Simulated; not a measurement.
# F6CoPt, a composed functional: a self-consistent calculation at fixed positions

Program: an electronic-structure code (development build), plane waves with its own PAW datasets. The cell is a crystal's, with a point defect. It was generated, and needn't be a real material. It carries a charge of -2 e.

## Input

Lengths are in Å, energies in eV and positions fractional. Keys for the starting density, mixing and convergence are left out.

```yaml
crystal:
  lattice:
    - [5.103385, 0.040269, 0.023744]
    - [-2.516819, 4.36712, -0.039293]
    - [-0.001389, -2.953984, 4.647933]
  atoms:
    - { symbol: F, position: [0.019828, 0.999684, 0.034992] }
    - { symbol: Co, position: [0.503741, 0.030733, 0.519027] }
    - { symbol: F, position: [0.278759, 0.865346, 0.74327] }
    - { symbol: F, position: [0.841158, 0.098767, 0.73801] }
    - { symbol: F, position: [0.641882, 0.504883, 0.770091] }
    - { symbol: F, position: [0.753046, 0.097238, 0.243735] }
    - { symbol: Pt, position: [0.078618, 0.892605, 0.26903] }
    - { symbol: F, position: [0.371399, 0.483945, 0.248318] }
kpoints:
  mp_grid: { grid: [3, 3, 2], shift: [0, 0, 0] }
magnetization:
  spin_polarized: false
scf:
  occupations: { method: fermi_dirac, width: 0.0902 }
hamiltonian:
  pseudopotentials: { kind: paw }
  xc:
    exchange: hjs_pbesol
    correlation: pbesol
    exx: { coeff: 0.347, omega: 0.23 }
total_charge: -2
basis:
  ecutwfc: 420
```

## Result

The hybrid ran on the mesh above. Its free energy and density were then corrected to a 4×5×4 mesh, by adding the change that a PBEsol run showed between the two meshes.

- Free energy: -22337.1412 eV per cell, -2792.1427 eV per atom (its zero depends on the PAW datasets)
- Valence electrons: 79
- k-points at the start of the run: 10
- Spin: not polarised

Electrons near each atom are the smooth valence density's integral over a sphere (radii in Å: F 0.96, Co 1.39, Pt 1.40). The spheres may overlap, only waves up to 11 Å⁻¹ are summed, and the values aren't ionic charges.

| Atom | Electrons |
|---|---|
| F 1 | 7.01 |
| Co 2 | 17.69 |
| F 3 | 6.75 |
| F 4 | 6.76 |
| F 5 | 6.78 |
| F 6 | 6.76 |
| Pt 7 | 17.64 |
| F 8 | 6.75 |

Long-wave Fourier components of the smooth valence density, as the integral over the cell of the density times exp(-iG·r), in electrons:

| h k l | d, Å | Re | Im |
|---|---|---|---|
| 0 0 1 | 4.629 | -9.61 | -7.39 |
| 1 0 0 | 4.233 | -2.08 | -1.33 |
| 0 1 -1 | 4.198 | -13.5 | 7.74 |
| 1 -1 0 | 4.160 | -2.85 | -8.04 |
| 1 0 -1 | 3.739 | 25.6 | 11.8 |
| 1 -1 1 | 3.729 | 18.1 | -8.21 |
| 0 1 0 | 3.688 | 30.8 | 2.35 |
| 0 1 -2 | 2.739 | 9.09 | -0.47 |
| 1 0 1 | 2.738 | 8.31 | -8.63 |
| 1 -1 -1 | 2.702 | 16.2 | 10.4 |
| 1 1 -1 | 2.555 | -0.30 | 3.32 |
| 2 -1 0 | 2.551 | 5.34 | -4.21 |
| 1 -2 1 | 2.520 | -3.18 | 2.39 |
| 1 -1 2 | 2.361 | -6.05 | 2.18 |

This state isn't known to be the ground state. Spin polarisation was switched off, and a magnetic state may lie much lower.
